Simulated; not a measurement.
# SbS2, r2SCAN: a self-consistent calculation at fixed positions

Program: an electronic-structure code (development build), plane waves with its own PAW datasets. The cell is a known structure type with other elements put in, at an estimated volume. It was generated, and needn't be a real material.

## Input

Lengths are in Å, energies in eV and positions fractional. Keys for the starting density, mixing and convergence are left out.

```yaml
crystal:
  lattice:
    - [1.787367, 3.095806, 0.0]
    - [-1.787367, 3.095806, 0.0]
    - [0.0, 0.0, 5.093732]
  atoms:
    - { symbol: Sb, position: [0.0, 0.0, 0.0] }
    - { symbol: S, position: [0.6667, 0.6666, 0.2859] }
    - { symbol: S, position: [0.3333, 0.3334, 0.7141] }
kpoints:
  mp_grid: { grid: [6, 6, 4], shift: [0.0, 0.0, 0.5] }
magnetization:
  spin_polarized: false
scf:
  occupations: { method: fermi_dirac }
  lower_state_search: "off"
hamiltonian:
  pseudopotentials: { kind: paw }
  xc: r2scan
basis:
  ecutwfc: 500
```

## Result

- Free energy: -8310.4754 eV per cell, -2770.1585 eV per atom (its zero depends on the PAW datasets)
- Energy extrapolated to zero smearing: -8310.4525 eV per cell
- Valence electrons: 27
- k-points at the start of the run: 42
- Spin: not polarised

Electrons near each atom are the smooth valence density's integral over a sphere (radii in Å: Sb 1.40, S 1.32). The spheres may overlap, only waves up to 11 Å⁻¹ are summed, and the values aren't ionic charges.

| Atom | Electrons |
|---|---|
| Sb 1 | 13.24 |
| S 2 | 5.44 |
| S 3 | 5.44 |

Long-wave Fourier components of the smooth valence density, as its integral over the cell times exp(-iG·r), in electrons:

| h k l | d, Å | Re | Im |
|---|---|---|---|
| 0 0 1 | 5.094 | 9.96 | 0.00 |
| 0 1 0 | 3.096 | 6.24 | 0.00 |
| 1 0 0 | 3.096 | 6.24 | 0.00 |
| 1 1 0 | 3.096 | 6.24 | 0.00 |
| 0 1 1 | 2.646 | 11.9 | 0.00 |
| 0 1 -1 | 2.646 | 4.85 | 0.00 |
| 1 0 1 | 2.646 | 11.9 | 0.00 |
| 1 0 -1 | 2.646 | 4.85 | 0.00 |
| 1 1 1 | 2.646 | 4.85 | 0.00 |
| 1 1 -1 | 2.646 | 11.9 | 0.00 |
| 0 0 2 | 2.547 | 4.28 | 0.00 |
| 0 1 2 | 1.967 | 6.01 | 0.00 |
| 0 1 -2 | 1.967 | 6.91 | 0.00 |
| 1 0 2 | 1.967 | 6.01 | 0.00 |

This state isn't known to be the ground state.
